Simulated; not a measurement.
# Ca2Sn2O6, PBE: a self-consistent calculation at fixed positions

Program: an electronic-structure code (development build), plane waves with its own PAW datasets. The cell is disordered. It was generated, and needn't be a real material.

## Input

Lengths are in Å, energies in eV and positions fractional. Keys for the starting density, mixing and convergence are left out.

```yaml
crystal:
  lattice:
    - [5.396131, -0.379154, 0.265793]
    - [-0.715385, 4.812248, 0.024501]
    - [-0.761848, -0.646063, 5.332301]
  atoms:
    - { symbol: Ca, position: [0.785273, 0.70452, 0.248377] }
    - { symbol: Ca, position: [0.979012, 0.178764, 0.872835] }
    - { symbol: Sn, position: [0.32932, 0.948296, 0.233384] }
    - { symbol: Sn, position: [0.420215, 0.63353, 0.780765] }
    - { symbol: O, position: [0.500665, 0.280837, 0.996861] }
    - { symbol: O, position: [0.516876, 0.090879, 0.70441] }
    - { symbol: O, position: [0.64971, 0.271508, 0.460168] }
    - { symbol: O, position: [0.937325, 0.235117, 0.332719] }
    - { symbol: O, position: [0.322408, 0.462517, 0.231557] }
    - { symbol: O, position: [0.805904, 0.564632, 0.684911] }
kpoints:
  mp_grid: { grid: [4, 4, 4], shift: [0.5, 0.5, 0.0] }
magnetization:
  spin_polarized: false
scf:
  occupations: { method: fermi_dirac }
  lower_state_search: "off"
hamiltonian:
  pseudopotentials: { kind: paw }
  xc: pbe
basis:
  ecutwfc: 420
```

## Result

- Free energy: -19076.2472 eV per cell, -1907.6247 eV per atom (its zero depends on the PAW datasets)
- Energy extrapolated to zero smearing: -19076.1854 eV per cell
- Valence electrons: 84
- k-points at the start of the run: 32
- Spin: not polarised

Electrons near each atom are the smooth valence density's integral over a sphere (radii in Å: Ca 1.40, Sn 1.40, O 0.95). The spheres may overlap, only waves up to 11 Å⁻¹ are summed, and the values aren't ionic charges.

| Atom | Electrons |
|---|---|
| Ca 1 | 8.57 |
| Ca 2 | 8.44 |
| Sn 3 | 12.31 |
| Sn 4 | 12.25 |
| O 5 | 5.54 |
| O 6 | 5.51 |
| O 7 | 5.45 |
| O 8 | 5.44 |
| O 9 | 5.50 |
| O 10 | 5.51 |

Long-wave Fourier components of the smooth valence density, as its integral over the cell times exp(-iG·r), in electrons:

| h k l | d, Å | Re | Im |
|---|---|---|---|
| 0 0 1 | 5.371 | 3.40 | -3.68 |
| 1 0 0 | 5.259 | -15.2 | 0.57 |
| 0 1 0 | 4.720 | -2.86 | -5.76 |
| 1 -1 0 | 3.987 | -2.07 | -0.82 |
| 1 0 -1 | 3.974 | 3.19 | -3.68 |
| 0 1 -1 | 3.763 | 0.47 | 6.88 |
| 1 0 1 | 3.573 | -6.11 | -12.8 |
| 0 1 1 | 3.362 | 1.81 | -6.70 |
| 1 -1 1 | 3.225 | -0.98 | 3.64 |
| 1 -1 -1 | 3.178 | 15.0 | 4.42 |
| 1 1 0 | 3.176 | 5.22 | -9.89 |
| 1 1 -1 | 2.919 | 2.65 | -5.96 |
| 0 0 2 | 2.686 | -24.1 | 5.66 |
| 2 0 0 | 2.629 | 4.15 | 19.5 |

This state isn't known to be the ground state.
